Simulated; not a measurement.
# O12Rh6, a composed functional: a self-consistent calculation at fixed positions

Program: an electronic-structure code (development build), plane waves with its own PAW datasets. The cell is a slab in vacuum. It was generated, and needn't be a real material.

## Input

Lengths are in Å, energies in eV and positions fractional. Keys for the starting density, mixing and convergence are left out.

```yaml
crystal:
  lattice:
    - [5.414973, 0.0, 0.0]
    - [-1.560369, -5.106409, 0.0]
    - [0.0, 0.0, 22.8735701]
  atoms:
    - { symbol: O, position: [0.194449, 0.804827, 0.39998911], spin: 0.0 }
    - { symbol: O, position: [0.975101, 0.040477, 0.49239855], spin: 0.0 }
    - { symbol: O, position: [0.725644, 0.297562, 0.59104792], spin: 0.0 }
    - { symbol: O, position: [0.135927, 0.24927, 0.38683751], spin: 0.0 }
    - { symbol: O, position: [0.886937, 0.488885, 0.48139964], spin: 0.0 }
    - { symbol: O, position: [0.620629, 0.791816, 0.57761347], spin: 0.0 }
    - { symbol: O, position: [0.629068, 0.335537, 0.37160793], spin: 0.0 }
    - { symbol: O, position: [0.425732, 0.596571, 0.46878437], spin: 0.0 }
    - { symbol: O, position: [0.158568, 0.877045, 0.56994599], spin: 0.0 }
    - { symbol: O, position: [0.727747, 0.879395, 0.37849293], spin: 0.0 }
    - { symbol: O, position: [0.493959, 0.145499, 0.47452265], spin: 0.0 }
    - { symbol: O, position: [0.249107, 0.39288, 0.58463322], spin: 0.0 }
    - { symbol: Rh, position: [0.805147, 0.221047, 0.43434471], spin: 1.0 }
    - { symbol: Rh, position: [0.555537, 0.482402, 0.53483657], spin: 1.0 }
    - { symbol: Rh, position: [0.308144, 0.667096, 0.62839207], spin: 1.0 }
    - { symbol: Rh, position: [0.441304, 0.56775, 0.3834307], spin: 1.0 }
    - { symbol: Rh, position: [0.211222, 0.802779, 0.48014818], spin: 1.0 }
    - { symbol: Rh, position: [0.969023, 0.059929, 0.57616723], spin: 1.0 }
kpoints:
  mp_grid: { grid: [4, 4, 1], shift: [0.5, 0.5, 0.0] }
magnetization:
  spin_polarized: true
scf:
  occupations: { method: fermi_dirac, width: 0.0107 }
hamiltonian:
  pseudopotentials: { kind: paw }
  xc: { exchange: rpw86, correlation: lda }
efield:
  axis: 3
  dipole_correction: true
  amplitude: 0.066
basis:
  ecutwfc: 420
```

## Result

- Free energy: -45928.5013 eV per cell, -2551.5834 eV per atom (its zero depends on the PAW datasets)
- Energy extrapolated to zero smearing: -45928.4996 eV per cell
- Valence electrons: 174
- k-points at the start of the run: 8
- Spin: collinear
- Total spin moment of the cell: about 0.9 μB

Electrons near each atom are the smooth valence density's integral over a sphere (radii in Å: O 0.95, Rh 1.40). The spheres may overlap, only waves up to 11 Å⁻¹ are summed, and the values aren't ionic charges. The spin moments are the program's own, from other spheres that don't overlap.

| Atom | Electrons | Spin moment, μB |
|---|---|---|
| O 1 | 5.58 | -0.14 |
| O 2 | 5.73 | 0.00 |
| O 3 | 5.55 | 0.06 |
| O 4 | 5.51 | 0.12 |
| O 5 | 5.82 | 0.01 |
| O 6 | 5.75 | 0.03 |
| O 7 | 5.65 | 0.02 |
| O 8 | 5.87 | 0.01 |
| O 9 | 5.97 | 0.09 |
| O 10 | 5.51 | 0.13 |
| O 11 | 5.73 | 0.01 |
| O 12 | 5.89 | 0.02 |
| Rh 13 | 17.23 | 0.03 |
| Rh 14 | 16.95 | 0.06 |
| Rh 15 | 16.66 | 0.07 |
| Rh 16 | 16.68 | 0.10 |
| Rh 17 | 16.99 | -0.08 |
| Rh 18 | 17.44 | 0.16 |

Long-wave Fourier components of the smooth valence density, as its integral over the cell times exp(-iG·r), in electrons:

| h k l | d, Å | Re | Im |
|---|---|---|---|
| 0 0 1 | 22.874 | -150 | -3.97 |
| 0 0 2 | 11.437 | 89.7 | 4.99 |
| 0 0 3 | 7.625 | -22.1 | -2.02 |
| 0 0 4 | 5.718 | -24.6 | -3.11 |
| 1 0 0 | 5.179 | -11.0 | -10.0 |
| 0 1 0 | 5.106 | -12.3 | 6.89 |
| 1 0 1 | 5.051 | 15.3 | 12.8 |
| 1 0 -1 | 5.051 | -1.03 | 1.02 |
| 0 1 1 | 4.984 | 1.32 | -1.61 |
| 0 1 -1 | 4.984 | 15.5 | -7.17 |
| 1 0 2 | 4.718 | -8.83 | -8.27 |
| 1 0 -2 | 4.718 | 11.8 | 8.50 |
| 0 1 2 | 4.663 | 9.81 | -5.44 |
| 0 1 -2 | 4.663 | -9.08 | 3.50 |

This state isn't known to be the ground state.
